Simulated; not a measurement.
# SeO2Gd2, r2SCAN +U: a self-consistent calculation at fixed positions

Program: an electronic-structure code (development build), plane waves with its own PAW datasets. The cell matches entry 2310835 of the Crystallography Open Database, at 1.024 times its volume per atom.

## Input

Lengths are in Å, energies in eV and positions fractional. Keys for the starting density, mixing and convergence are left out.

```yaml
crystal:
  lattice:
    - [3.90430345, 0.0, 0.0]
    - [-1.95215172, 3.38122961, 0.0]
    - [0.0, 0.0, 6.90939732]
  atoms:
    - { symbol: Se, position: [0.0, 0.0, 0.0] }
    - { symbol: O, position: [0.3333, 0.6667, 0.62] }
    - { symbol: O, position: [0.6667, 0.3333, 0.38] }
    - { symbol: Gd, position: [0.3333, 0.6667, 0.29] }
    - { symbol: Gd, position: [0.6667, 0.3333, 0.71] }
kpoints:
  mp_grid: { grid: [5, 5, 3], shift: [0.0, 0.0, 0.0] }
magnetization:
  spin_polarized: true
scf:
  occupations: { method: fermi_dirac, width: 0.0418 }
hamiltonian:
  pseudopotentials: { kind: paw }
  xc: r2scan
  hubbard:
    projectors: all-electron-ortho-atomic
    sites: [{ species: Gd, l: f, u_eff: 7.43 }]
basis:
  ecutwfc: 500
```

## Result

- Free energy: -25318.7437 eV per cell, -5063.7487 eV per atom (its zero depends on the PAW datasets)
- Energy extrapolated to zero smearing: -25318.7437 eV per cell
- Valence electrons: 64
- k-points at the start of the run: 38 (the crystal's symmetry wasn't imposed)
- Spin: collinear
- Total spin moment of the cell: about 0.0 μB

Electrons near each atom are the smooth valence density's integral over a sphere (radii in Å: Se 1.40, O 0.95, Gd 1.40). The spheres may overlap, only waves up to 11 Å⁻¹ are summed, and the values aren't ionic charges. The spin moments are the program's own, from other spheres that don't overlap.

| Atom | Electrons | Spin moment, μB |
|---|---|---|
| Se 1 | 15.23 | 0.00 |
| O 2 | 5.75 | 0.03 |
| O 3 | 5.75 | -0.03 |
| Gd 4 | 15.71 | 6.90 |
| Gd 5 | 15.71 | -6.90 |

Long-wave Fourier components of the smooth valence density, as its integral over the cell times exp(-iG·r), in electrons:

| h k l | d, Å | Re | Im |
|---|---|---|---|
| 0 0 1 | 6.909 | -1.37 | 0.00 |
| 0 0 2 | 3.455 | -7.68 | 0.00 |
| 0 1 0 | 3.381 | -4.59 | 0.00 |
| 1 0 0 | 3.381 | -4.59 | 0.00 |
| 1 -1 0 | 3.381 | -4.61 | 0.00 |
| 0 1 1 | 3.037 | 29.2 | 0.00 |
| 0 1 -1 | 3.037 | 4.99 | 0.00 |
| 1 0 1 | 3.037 | 4.99 | 0.00 |
| 1 0 -1 | 3.037 | 29.2 | 0.00 |
| 1 -1 1 | 3.037 | 29.2 | 0.00 |
| 1 -1 -1 | 3.037 | 5.00 | 0.00 |
| 0 1 2 | 2.416 | 16.0 | 0.00 |
| 0 1 -2 | 2.416 | 16.8 | 0.00 |
| 1 0 2 | 2.416 | 16.8 | 0.00 |

This state isn't known to be the ground state.
